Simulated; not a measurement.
# FeF3Na, PBE +U: a self-consistent calculation at fixed positions

Program: an electronic-structure code (development build), plane waves with its own PAW datasets. The cell is a known structure type with other elements put in, at an estimated volume. It was generated, and needn't be a real material.

## Input

Lengths are in Å, energies in eV and positions fractional. Keys for the starting density, mixing and convergence are left out.

```yaml
crystal:
  lattice:
    - [4.19508346, 0.0, 0.0]
    - [0.0, 4.19508346, 0.0]
    - [0.0, 0.0, 4.19508346]
  atoms:
    - { symbol: Fe, position: [0.0, 0.0, 0.0], spin: 4.0 }
    - { symbol: F, position: [0.5, 0.0, 0.0] }
    - { symbol: F, position: [0.0, 0.5, 0.0] }
    - { symbol: F, position: [0.0, 0.0, 0.5] }
    - { symbol: Na, position: [0.5, 0.5, 0.5] }
kpoints:
  mp_grid: { grid: [4, 4, 4], shift: [0.0, 0.0, 0.0] }
magnetization:
  spin_polarized: true
scf:
  occupations: { method: fermi_dirac }
hamiltonian:
  pseudopotentials: { kind: paw }
  xc: pbe
  hubbard:
    sites: [{ species: Fe, l: d, u_eff: 5.14 }]
    projectors: all-electron-ortho-atomic
basis:
  ecutwfc: 420
```

## Result

- Free energy: -8393.7530 eV per cell, -1678.7506 eV per atom (its zero depends on the PAW datasets)
- Energy extrapolated to zero smearing: -8393.7530 eV per cell
- Valence electrons: 46
- k-points at the start of the run: 36 (the crystal's symmetry wasn't imposed)
- Spin: collinear
- Total spin moment of the cell: about 4.0 μB

Electrons near each atom are the smooth valence density's integral over a sphere (radii in Å: Fe 1.40, F 0.96, Na 1.40). The spheres may overlap, only waves up to 11 Å⁻¹ are summed, and the values aren't ionic charges. The spin moments are the program's own, from other spheres that don't overlap.

| Atom | Electrons | Spin moment, μB |
|---|---|---|
| Fe 1 | 15.22 | 3.50 |
| F 2 | 6.71 | 0.05 |
| F 3 | 6.71 | 0.05 |
| F 4 | 6.71 | 0.04 |
| Na 5 | 8.05 | 0.00 |

Eigenvalues of the Hubbard occupation matrices (spin up; spin down):

- Fe 1 3d: 1.00 1.00 1.00 1.00 1.00; 0.02 0.03 0.07 0.07 1.00

Long-wave Fourier components of the smooth valence density, as the integral over the cell of the density times exp(-iG·r), in electrons:

| h k l | d, Å | Re | Im |
|---|---|---|---|
| 0 0 1 | 4.195 | 11.8 | 0.00 |
| 0 1 0 | 4.195 | 11.9 | 0.00 |
| 1 0 0 | 4.195 | 11.9 | 0.00 |
| 0 1 1 | 2.966 | 12.3 | 0.00 |
| 0 1 -1 | 2.966 | 12.3 | 0.00 |
| 1 0 1 | 2.966 | 12.3 | 0.00 |
| 1 0 -1 | 2.966 | 12.3 | 0.00 |
| 1 1 0 | 2.966 | 12.2 | 0.00 |
| 1 -1 0 | 2.966 | 12.4 | 0.00 |
| 1 1 1 | 2.422 | -10.5 | 0.00 |
| 1 1 -1 | 2.422 | -10.5 | 0.00 |
| 1 -1 1 | 2.422 | -10.4 | 0.00 |
| 1 -1 -1 | 2.422 | -10.4 | 0.00 |
| 0 0 2 | 2.098 | 26.9 | 0.00 |

This state isn't known to be the ground state.
